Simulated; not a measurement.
# Zn4Pr4, r2SCAN: a self-consistent calculation at fixed positions

Program: an electronic-structure code (development build), plane waves with its own PAW datasets. The cell is strained, with displaced atoms. It was generated, and needn't be a real material.

## Input

Lengths are in Å, energies in eV and positions fractional. Keys for the starting density, mixing and convergence are left out.

```yaml
crystal:
  lattice:
    - [3.76184, 3.887562, -3.635848]
    - [-3.59859, 3.600631, 3.512167]
    - [3.767159, 0.019784, 3.660951]
  atoms:
    - { symbol: Zn, position: [0.248572, 0.228693, 0.499364] }
    - { symbol: Zn, position: [0.746414, 0.738403, 0.489637] }
    - { symbol: Zn, position: [0.505781, 0.005777, 0.984177] }
    - { symbol: Zn, position: [0.001994, 0.497706, 0.005567] }
    - { symbol: Pr, position: [0.020649, 0.006093, 0.016419] }
    - { symbol: Pr, position: [0.502019, 0.504709, 0.006991] }
    - { symbol: Pr, position: [0.748877, 0.267091, 0.498289] }
    - { symbol: Pr, position: [0.239225, 0.742137, 0.517271] }
kpoints:
  mp_grid: { grid: [3, 3, 4], shift: [0.5, 0.0, 0.5] }
magnetization:
  spin_polarized: false
scf:
  occupations: { method: fermi_dirac }
  lower_state_search: standard
hamiltonian:
  pseudopotentials: { kind: paw }
  xc: r2scan
basis:
  ecutwfc: 500
```

## Result

- Free energy: -41094.0676 eV per cell, -5136.7584 eV per atom (its zero depends on the PAW datasets)
- Energy extrapolated to zero smearing: -41093.4392 eV per cell
- Valence electrons: 100
- k-points at the start of the run: 18
- Spin: not polarised

Electrons near each atom are the smooth valence density's integral over a sphere (radii in Å: Zn 1.40, Pr 1.40). The spheres may overlap, only waves up to 11 Å⁻¹ are summed, and the values aren't ionic charges.

| Atom | Electrons |
|---|---|
| Zn 1 | 11.25 |
| Zn 2 | 11.23 |
| Zn 3 | 11.22 |
| Zn 4 | 11.24 |
| Pr 5 | 10.42 |
| Pr 6 | 10.42 |
| Pr 7 | 10.40 |
| Pr 8 | 10.41 |

Long-wave Fourier components of the smooth valence density, as its integral over the cell times exp(-iG·r), in electrons:

| h k l | d, Å | Re | Im |
|---|---|---|---|
| 1 0 0 | 6.205 | 0.40 | -0.93 |
| 0 1 0 | 5.889 | -0.94 | -0.52 |
| 0 0 1 | 5.251 | -0.04 | -0.52 |
| 1 -1 0 | 5.122 | -0.07 | -3.51 |
| 1 0 1 | 4.054 | 1.01 | -2.43 |
| 1 0 -1 | 3.964 | -1.76 | 0.97 |
| 0 1 -1 | 3.942 | 0.86 | -1.43 |
| 0 1 1 | 3.897 | 0.20 | 0.27 |
| 1 1 0 | 3.740 | -8.90 | -3.02 |
| 1 -1 1 | 3.720 | -9.05 | -0.69 |
| 1 -1 -1 | 3.615 | -9.32 | 5.29 |
| 2 -1 0 | 3.173 | -0.69 | -1.23 |
| 2 0 0 | 3.103 | -0.16 | -3.91 |
| 1 1 1 | 3.055 | -0.41 | 1.14 |

This state isn't known to be the ground state.
